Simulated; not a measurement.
# Ir3Hf, a composed functional: a self-consistent calculation at fixed positions

Program: an electronic-structure code (development build), plane waves with its own PAW datasets. The cell matches entry 1522740 of the Crystallography Open Database, at 1.047 times its volume per atom.

## Input

Lengths are in Å, energies in eV and positions fractional. Keys for the starting density, mixing and convergence are left out.

```yaml
crystal:
  lattice:
    - [3.9869722, 0.0, 0.0]
    - [0.0, 3.9869722, 0.0]
    - [0.0, 0.0, 3.9869722]
  atoms:
    - { symbol: Ir, position: [0.0, 0.5, 0.5] }
    - { symbol: Ir, position: [0.5, 0.0, 0.5] }
    - { symbol: Ir, position: [0.5, 0.5, 0.0] }
    - { symbol: Hf, position: [0.0, 0.0, 0.0] }
kpoints:
  mp_grid: { grid: [5, 5, 5], shift: [0.5, 0.5, 0.5] }
magnetization:
  spin_polarized: false
scf:
  occupations: { method: fermi_dirac, width: 0.1019 }
  lower_state_search: "off"
hamiltonian:
  pseudopotentials: { kind: paw }
  xc: { exchange: rpbe, correlation: none }
basis:
  ecutwfc: 420
```

## Result

- Free energy: -51077.8714 eV per cell, -12769.4679 eV per atom (its zero depends on the PAW datasets)
- Energy extrapolated to zero smearing: -51077.8063 eV per cell
- Valence electrons: 77
- k-points at the start of the run: 10
- Spin: not polarised

Electrons near each atom are the smooth valence density's integral over a sphere (radii in Å: Ir 1.40, Hf 1.40). The spheres may overlap, only waves up to 11 Å⁻¹ are summed, and the values aren't ionic charges.

| Atom | Electrons |
|---|---|
| Ir 1 | 16.10 |
| Ir 2 | 16.10 |
| Ir 3 | 16.10 |
| Hf 4 | 24.23 |

Long-wave Fourier components of the smooth valence density, as its integral over the cell times exp(-iG·r), in electrons:

| h k l | d, Å | Re | Im |
|---|---|---|---|
| 0 0 1 | 3.987 | 7.91 | 0.00 |
| 0 1 0 | 3.987 | 7.91 | 0.00 |
| 1 0 0 | 3.987 | 7.91 | 0.00 |
| 0 1 1 | 2.819 | 7.32 | 0.00 |
| 0 1 -1 | 2.819 | 7.32 | 0.00 |
| 1 0 1 | 2.819 | 7.32 | 0.00 |
| 1 0 -1 | 2.819 | 7.32 | 0.00 |
| 1 1 0 | 2.819 | 7.32 | 0.00 |
| 1 -1 0 | 2.819 | 7.32 | 0.00 |
| 1 1 1 | 2.302 | 35.5 | 0.00 |
| 1 1 -1 | 2.302 | 35.5 | 0.00 |
| 1 -1 1 | 2.302 | 35.5 | 0.00 |
| 1 -1 -1 | 2.302 | 35.5 | 0.00 |
| 0 0 2 | 1.994 | 28.9 | 0.00 |

This state isn't known to be the ground state.
